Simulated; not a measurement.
# H2Nb, BLYP: a self-consistent calculation at fixed positions

Program: an electronic-structure code (development build), plane waves with its own PAW datasets. The cell is a crystal's, with a point defect. It was generated, and needn't be a real material.

## Input

Lengths are in Å, energies in eV and positions fractional. Keys for the starting density, mixing and convergence are left out.

```yaml
crystal:
  lattice:
    - [0.077297, 2.280173, 2.293939]
    - [2.428364, 0.018259, 2.352977]
    - [2.375127, 2.285974, 0.071496]
  atoms:
    - { symbol: H, position: [0.933706, 0.937184, 0.043371] }
    - { symbol: H, position: [0.282669, 0.212641, 0.237274] }
    - { symbol: Nb, position: [0.735442, 0.746711, 0.704988] }
kpoints:
  mp_grid: { grid: [7, 7, 7], shift: [0.5, 0.5, 0.5] }
magnetization:
  spin_polarized: false
scf:
  occupations: { method: fermi_dirac }
  lower_state_search: "off"
hamiltonian:
  pseudopotentials: { kind: paw }
  xc: blyp
basis:
  ecutwfc: 420
```

## Result

- Free energy: -4596.4071 eV per cell, -1532.1357 eV per atom (its zero depends on the PAW datasets)
- Energy extrapolated to zero smearing: -4596.3870 eV per cell
- Valence electrons: 15
- k-points at the start of the run: 172
- Spin: not polarised

Electrons near each atom are the smooth valence density's integral over a sphere (radii in Å: H 0.66, Nb 1.40). The spheres may overlap, only waves up to 11 Å⁻¹ are summed, and the values aren't ionic charges.

| Atom | Electrons |
|---|---|
| H 1 | 0.78 |
| H 2 | 0.64 |
| Nb 3 | 11.39 |

Long-wave Fourier components of the smooth valence density, as its integral over the cell times exp(-iG·r), in electrons:

| h k l | d, Å | Re | Im |
|---|---|---|---|
| 1 1 1 | 2.727 | 2.80 | -4.67 |
| 0 1 0 | 2.698 | 0.59 | 5.66 |
| 0 0 1 | 2.619 | -1.02 | 4.71 |
| 1 0 0 | 2.610 | -0.12 | 5.37 |
| 0 1 1 | 2.360 | -4.64 | -1.57 |
| 1 1 0 | 2.285 | -4.76 | -0.12 |
| 1 0 1 | 2.274 | -4.24 | -1.56 |
| 1 2 1 | 1.690 | 2.88 | 1.45 |
| 1 1 2 | 1.646 | 2.51 | 1.61 |
| 1 -1 0 | 1.629 | 2.96 | 0.02 |
| 2 1 1 | 1.616 | 2.52 | 1.32 |
| 0 1 -1 | 1.608 | 2.73 | -0.29 |
| 1 0 -1 | 1.597 | 2.71 | -0.26 |
| 1 2 2 | 1.442 | -0.71 | 1.15 |

This state isn't known to be the ground state.
